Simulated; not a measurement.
# PtCl2, a composed functional: a self-consistent calculation at fixed positions

Program: an electronic-structure code (development build), plane waves with its own PAW datasets. The cell is a known structure type with other elements put in, at an estimated volume. It was generated, and needn't be a real material.

## Input

Lengths are in Å, energies in eV and positions fractional. Keys for the starting density, mixing and convergence are left out.

```yaml
crystal:
  lattice:
    - [3.664269, 0.0, 0.0]
    - [-1.832134, 3.173352, 0.0]
    - [0.0, -2.115565, 5.976109]
  atoms:
    - { symbol: Pt, position: [0.0, 0.0, 0.0] }
    - { symbol: Cl, position: [0.25, 0.5, 0.75] }
    - { symbol: Cl, position: [0.75, 0.5, 0.25] }
kpoints:
  mp_grid: { grid: [4, 4, 2], shift: [0, 0, 0] }
magnetization:
  spin_polarized: false
scf:
  occupations: { method: fermi_dirac }
hamiltonian:
  pseudopotentials: { kind: paw }
  xc: { exchange: pbe, correlation: pbe, exx: { coeff: 0.067 } }
basis:
  ecutwfc: 420
```

## Result

The hybrid ran on the mesh above. Its free energy and density were then corrected to a 6×6×3 mesh, by adding the change that a PBE run showed between the two meshes.

- Free energy: -14681.8811 eV per cell, -4893.9604 eV per atom (its zero depends on the PAW datasets)
- Valence electrons: 32
- k-points at the start of the run: 14
- Spin: not polarised

Electrons near each atom are the smooth valence density's integral over a sphere (radii in Å: Pt 1.40, Cl 1.28). The spheres may overlap, only waves up to 11 Å⁻¹ are summed, and the values aren't ionic charges.

| Atom | Electrons |
|---|---|
| Pt 1 | 16.66 |
| Cl 2 | 6.15 |
| Cl 3 | 6.15 |

Long-wave Fourier components of the smooth valence density, as its integral over the cell times exp(-iG·r), in electrons:

| h k l | d, Å | Re | Im |
|---|---|---|---|
| 0 0 1 | 5.976 | 15.6 | 0.00 |
| 0 1 -1 | 3.125 | 11.2 | 0.00 |
| 1 0 0 | 3.125 | 11.2 | 0.00 |
| 1 -1 0 | 3.125 | 11.2 | 0.00 |
| 0 1 0 | 2.991 | 3.94 | 0.00 |
| 1 -1 1 | 2.991 | 3.93 | 0.00 |
| 1 0 -1 | 2.991 | 3.93 | 0.00 |
| 0 0 2 | 2.988 | 3.95 | 0.00 |
| 0 1 -2 | 2.590 | 14.7 | 0.00 |
| 1 0 1 | 2.590 | 14.7 | 0.00 |
| 1 -1 -1 | 2.590 | 14.7 | 0.00 |
| 0 1 1 | 2.376 | 8.35 | 0.00 |
| 1 0 -2 | 2.376 | 8.36 | 0.00 |
| 1 -1 2 | 2.376 | 8.36 | 0.00 |

This state isn't known to be the ground state.
